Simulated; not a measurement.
# Al3Si2Tb2, PBEsol: a self-consistent calculation at fixed positions

Program: an electronic-structure code (development build), plane waves with its own PAW datasets. The cell matches entry 1526742 of the Crystallography Open Database, at 0.984 times its volume per atom.

## Input

Lengths are in Å, energies in eV and positions fractional. Keys for the starting density, mixing and convergence are left out.

```yaml
crystal:
  lattice:
    - [5.07069046, 2.01146837, 0.0]
    - [5.07069046, -2.01146837, 0.0]
    - [1.26751846, 0.0, -6.45465032]
  atoms:
    - { symbol: Al, position: [0.0, 0.0, 0.0] }
    - { symbol: Al, position: [0.306, 0.306, 0.8662] }
    - { symbol: Al, position: [0.694, 0.694, 0.1338] }
    - { symbol: Si, position: [0.0931, 0.0931, 0.3596] }
    - { symbol: Si, position: [0.9069, 0.9069, 0.6404] }
    - { symbol: Tb, position: [0.61976, 0.61976, 0.67775] }
    - { symbol: Tb, position: [0.38024, 0.38024, 0.32225] }
kpoints:
  mp_grid: { grid: [5, 5, 3], shift: [0.5, 0.5, 0.5] }
magnetization:
  spin_polarized: true
scf:
  occupations: { method: fermi_dirac, width: 0.0948 }
hamiltonian:
  pseudopotentials: { kind: paw }
  xc: pbesol
basis:
  ecutwfc: 420
```

## Result

- Free energy: -22495.1963 eV per cell, -3213.5995 eV per atom (its zero depends on the PAW datasets)
- Energy extrapolated to zero smearing: -22494.9825 eV per cell
- Valence electrons: 55
- k-points at the start of the run: 24
- Spin: collinear
- Total spin moment of the cell: about 11.8 μB

Electrons near each atom are the smooth valence density's integral over a sphere (radii in Å: Al 1.40, Si 1.40, Tb 1.40). The spheres may overlap, only waves up to 11 Å⁻¹ are summed, and the values aren't ionic charges. The spin moments are the program's own, from other spheres that don't overlap.

| Atom | Electrons | Spin moment, μB |
|---|---|---|
| Al 1 | 2.09 | -0.03 |
| Al 2 | 2.13 | -0.02 |
| Al 3 | 2.13 | -0.02 |
| Si 4 | 3.55 | -0.02 |
| Si 5 | 3.55 | -0.02 |
| Tb 6 | 16.89 | 5.92 |
| Tb 7 | 16.89 | 5.92 |

Long-wave Fourier components of the smooth valence density, as its integral over the cell times exp(-iG·r), in electrons:

| h k l | d, Å | Re | Im |
|---|---|---|---|
| 0 0 1 | 6.455 | -13.6 | 0.00 |
| 1 1 0 | 4.976 | 3.13 | 0.00 |
| 1 1 1 | 4.369 | 19.7 | 0.00 |
| 0 1 0 | 3.730 | -16.2 | 0.00 |
| 1 0 0 | 3.730 | -16.2 | 0.00 |
| 1 1 -1 | 3.618 | -21.9 | 0.00 |
| 0 1 1 | 3.335 | -8.63 | 0.00 |
| 1 0 1 | 3.335 | -8.63 | 0.00 |
| 0 0 2 | 3.227 | -15.0 | 0.00 |
| 0 1 -1 | 3.133 | 21.4 | 0.00 |
| 1 0 -1 | 3.133 | 21.4 | 0.00 |
| 1 1 2 | 2.983 | -17.2 | 0.00 |
| 1 2 0 | 2.559 | 12.8 | 0.00 |
| 2 1 0 | 2.559 | 12.8 | 0.00 |

This state isn't known to be the ground state. An open f shell has many self-consistent states, and a run often ends in a higher one.
